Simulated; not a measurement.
# Ba3Yb4F9, PBE +U: a self-consistent calculation at fixed positions

Program: an electronic-structure code (development build), plane waves with its own PAW datasets. The cell is a known structure type with other elements put in, then strained and with its atoms displaced. It was generated, and needn't be a real material.

## Input

Lengths are in Å, energies in eV and positions fractional. Keys for the starting density, mixing and convergence are left out.

```yaml
crystal:
  lattice:
    - [6.215331, 0.004742, 0.013763]
    - [-3.103559, 5.373426, -0.004311]
    - [0.016138, -3.579791, 8.549299]
  atoms:
    - { symbol: Ba, position: [0.994903, 0.984081, 0.991863] }
    - { symbol: Ba, position: [0.16888, 0.342219, 0.51214] }
    - { symbol: Ba, position: [0.579866, 0.155259, 0.750561] }
    - { symbol: Yb, position: [0.445234, 0.886879, 0.325953], spin: 1.0 }
    - { symbol: Yb, position: [0.856833, 0.746428, 0.617937], spin: 1.0 }
    - { symbol: Yb, position: [0.744364, 0.494598, 0.223527], spin: -1.0 }
    - { symbol: Yb, position: [0.291151, 0.617121, 0.940576], spin: 1.0 }
    - { symbol: F, position: [0.183334, 0.200991, 0.778225] }
    - { symbol: F, position: [0.565803, 0.759044, 0.793507] }
    - { symbol: F, position: [0.027134, 0.589757, 0.784797] }
    - { symbol: F, position: [0.109612, 0.729867, 0.448684] }
    - { symbol: F, position: [0.702672, 0.835415, 0.454909] }
    - { symbol: F, position: [0.613485, 0.314633, 0.450437] }
    - { symbol: F, position: [0.067945, 0.486642, 0.132547] }
    - { symbol: F, position: [0.629465, 0.729408, 0.130066] }
    - { symbol: F, position: [0.397983, 0.032502, 0.112706] }
kpoints:
  mp_grid: { grid: [4, 4, 2], shift: [0.0, 0.0, 0.5] }
magnetization:
  spin_polarized: true
scf:
  occupations: { method: gaussian, width: 0.0301 }
hamiltonian:
  pseudopotentials: { kind: paw }
  xc: pbe
  hubbard:
    sites: [{ species: Yb, l: f, u_eff: 4.91 }]
    projectors: all-electron-ortho-atomic
total_charge: -1
basis:
  ecutwfc: 420
```

## Result

- Free energy: -80307.4719 eV per cell, -5019.2170 eV per atom (its zero depends on the PAW datasets)
- Energy extrapolated to zero smearing: -80307.4700 eV per cell
- Valence electrons: 190
- k-points at the start of the run: 16
- Spin: collinear
- Total spin moment of the cell: about 3.8 μB

Electrons near each atom are the smooth valence density's integral over a sphere (radii in Å: Ba 1.40, Yb 1.40, F 0.96). The spheres may overlap, only waves up to 11 Å⁻¹ are summed, and the values aren't ionic charges. The spin moments are the program's own, from other spheres that don't overlap.

| Atom | Electrons | Spin moment, μB |
|---|---|---|
| Ba 1 | 7.52 | 0.11 |
| Ba 2 | 7.49 | 0.25 |
| Ba 3 | 7.51 | 0.12 |
| Yb 4 | 22.35 | 0.03 |
| Yb 5 | 22.41 | 0.04 |
| Yb 6 | 22.23 | 0.03 |
| Yb 7 | 22.47 | 0.02 |
| F 8 | 6.74 | 0.03 |
| F 9 | 6.75 | 0.03 |
| F 10 | 6.76 | 0.03 |
| F 11 | 6.74 | 0.03 |
| F 12 | 6.76 | 0.03 |
| F 13 | 6.75 | 0.03 |
| F 14 | 6.74 | 0.03 |
| F 15 | 6.74 | 0.03 |
| F 16 | 6.73 | 0.03 |

Long-wave Fourier components of the smooth valence density, as its integral over the cell times exp(-iG·r), in electrons:

| h k l | d, Å | Re | Im |
|---|---|---|---|
| 0 0 1 | 8.551 | -2.67 | -10.0 |
| 1 0 0 | 5.274 | -11.0 | 7.55 |
| 0 1 -1 | 5.261 | -15.0 | -6.45 |
| 1 -1 0 | 5.259 | -13.3 | -5.12 |
| 1 -1 1 | 4.965 | -22.0 | 46.7 |
| 0 1 0 | 4.960 | -18.2 | 50.7 |
| 1 0 -1 | 4.957 | -15.9 | -50.8 |
| 0 0 2 | 4.276 | -9.66 | 3.34 |
| 1 0 1 | 4.133 | 8.84 | -0.82 |
| 0 1 -2 | 4.118 | 4.93 | -2.70 |
| 1 -1 -1 | 4.114 | 3.68 | -3.87 |
| 1 -1 2 | 3.718 | -18.7 | -8.42 |
| 0 1 1 | 3.713 | -16.5 | -2.95 |
| 1 0 -2 | 3.706 | -19.3 | 1.89 |

This state isn't known to be the ground state.
